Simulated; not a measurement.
# F6CdSn, a composed functional: a self-consistent calculation at fixed positions

Program: an electronic-structure code (development build), plane waves with its own PAW datasets. The cell is a known structure type with other elements put in, then strained and with its atoms displaced. It was generated, and needn't be a real material.

## Input

Lengths are in Å, energies in eV and positions fractional. Keys for the starting density, mixing and convergence are left out.

```yaml
crystal:
  lattice:
    - [5.452284, 0.023379, -0.025203]
    - [-2.629027, 4.784264, 0.027812]
    - [0.035945, -2.843027, 4.972222]
  atoms:
    - { symbol: F, position: [0.280002, 0.874173, 0.772407] }
    - { symbol: F, position: [0.722906, 0.147684, 0.242729] }
    - { symbol: F, position: [0.575547, 0.452472, 0.765837] }
    - { symbol: F, position: [0.409678, 0.58594, 0.276451] }
    - { symbol: F, position: [0.879593, 0.107357, 0.738299] }
    - { symbol: F, position: [0.128549, 0.897941, 0.253049] }
    - { symbol: Cd, position: [0.005272, 0.957697, 0.015679] }
    - { symbol: Sn, position: [0.52652, 0.026277, 0.489493] }
kpoints:
  mp_grid: { grid: [4, 4, 4], shift: [0.5, 0.0, 0.0] }
magnetization:
  spin_polarized: false
scf:
  occupations: { method: fermi_dirac, width: 0.012 }
  lower_state_search: "off"
hamiltonian:
  pseudopotentials: { kind: paw }
  xc: { exchange: { pbe: 0.43, slater: 0.57 }, correlation: pbe }
basis:
  ecutwfc: 420
```

## Result

- Free energy: -18822.5125 eV per cell, -2352.8141 eV per atom (its zero depends on the PAW datasets)
- Energy extrapolated to zero smearing: -18822.5125 eV per cell
- Valence electrons: 76
- k-points at the start of the run: 32
- Spin: not polarised

Electrons near each atom are the smooth valence density's integral over a sphere (radii in Å: F 0.96, Cd 1.40, Sn 1.40). The spheres may overlap, only waves up to 11 Å⁻¹ are summed, and the values aren't ionic charges.

| Atom | Electrons |
|---|---|
| F 1 | 6.64 |
| F 2 | 6.69 |
| F 3 | 6.64 |
| F 4 | 6.68 |
| F 5 | 6.63 |
| F 6 | 6.85 |
| Cd 7 | 19.25 |
| Sn 8 | 12.50 |

Long-wave Fourier components of the smooth valence density, as its integral over the cell times exp(-iG·r), in electrons:

| h k l | d, Å | Re | Im |
|---|---|---|---|
| 0 0 1 | 4.982 | 6.17 | -2.26 |
| 1 0 0 | 4.623 | 1.84 | 0.41 |
| 1 -1 0 | 4.505 | 3.37 | -4.15 |
| 0 1 -1 | 4.460 | 2.56 | 8.09 |
| 0 1 0 | 4.171 | 31.6 | 3.22 |
| 1 0 -1 | 3.941 | 27.0 | -0.96 |
| 1 -1 1 | 3.929 | 26.3 | -5.23 |
| 1 0 1 | 3.018 | 18.7 | -2.76 |
| 1 -1 -1 | 2.957 | 16.6 | -6.92 |
| 0 1 -2 | 2.844 | 15.7 | 5.37 |
| 1 1 -1 | 2.780 | 11.0 | 1.32 |
| 2 -1 0 | 2.725 | 8.32 | -5.55 |
| 1 -2 1 | 2.724 | -5.59 | -8.27 |
| 0 1 1 | 2.623 | 8.10 | 2.46 |

This state isn't known to be the ground state.
